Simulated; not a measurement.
# Rh3LaB, r2SCANh: a self-consistent calculation at fixed positions

Program: an electronic-structure code (development build), plane waves with its own PAW datasets. The cell is strained, with displaced atoms. It was generated, and needn't be a real material.

## Input

Lengths are in Å, energies in eV and positions fractional. Keys for the starting density, mixing and convergence are left out.

```yaml
crystal:
  lattice:
    - [4.308808, -0.009939, -0.000654]
    - [-0.009939, 4.312062, -0.007139]
    - [-0.000654, -0.007139, 4.307222]
  atoms:
    - { symbol: Rh, position: [0.998416, 0.501295, 0.50173], spin: 1.0 }
    - { symbol: Rh, position: [0.509683, 0.009516, 0.503942], spin: 1.0 }
    - { symbol: Rh, position: [0.495108, 0.501765, 0.999508], spin: 1.0 }
    - { symbol: La, position: [0.007817, 0.006464, 0.994507] }
    - { symbol: B, position: [0.493237, 0.49397, 0.508093] }
kpoints:
  mp_grid: { grid: [4, 4, 4], shift: [0, 0, 0] }
magnetization:
  spin_polarized: true
scf:
  occupations: { method: fermi_dirac }
hamiltonian:
  pseudopotentials: { kind: paw }
  xc: r2scanh
basis:
  ecutwfc: 500
```

## Result

- Free energy: -25668.8835 eV per cell, -5133.7767 eV per atom (its zero depends on the PAW datasets)
- Energy extrapolated to zero smearing: -25668.8644 eV per cell
- Valence electrons: 65
- k-points at the start of the run: 36
- Spin: collinear
- Total spin moment of the cell: about 0.8 μB

Electrons near each atom are the smooth valence density's integral over a sphere (radii in Å: Rh 1.40, La 1.40, B 1.15). The spheres may overlap, only waves up to 11 Å⁻¹ are summed, and the values aren't ionic charges. The spin moments are the program's own, from other spheres that don't overlap.

| Atom | Electrons | Spin moment, μB |
|---|---|---|
| Rh 1 | 16.40 | 0.32 |
| Rh 2 | 16.40 | 0.32 |
| Rh 3 | 16.40 | 0.32 |
| La 4 | 8.28 | -0.05 |
| B 5 | 3.15 | -0.05 |

Long-wave Fourier components of the smooth valence density, as its integral over the cell times exp(-iG·r), in electrons:

| h k l | d, Å | Re | Im |
|---|---|---|---|
| 0 1 0 | 4.312 | -9.06 | -0.90 |
| 1 0 0 | 4.309 | -9.00 | 0.13 |
| 0 0 1 | 4.307 | -9.02 | 0.86 |
| 1 -1 0 | 3.055 | -5.49 | 0.23 |
| 0 1 -1 | 3.052 | -5.49 | 0.40 |
| 1 0 -1 | 3.047 | -5.50 | -1.13 |
| 1 0 1 | 3.046 | -5.51 | -1.36 |
| 0 1 1 | 3.042 | -5.44 | 0.77 |
| 1 1 0 | 3.041 | -5.43 | 1.27 |
| 1 -1 1 | 2.494 | 28.6 | 0.37 |
| 1 -1 -1 | 2.489 | 28.5 | 0.66 |
| 1 1 -1 | 2.487 | 28.5 | -1.07 |
| 1 1 1 | 2.481 | 28.3 | -1.35 |
| 0 2 0 | 2.156 | 24.7 | -1.28 |

This state isn't known to be the ground state.
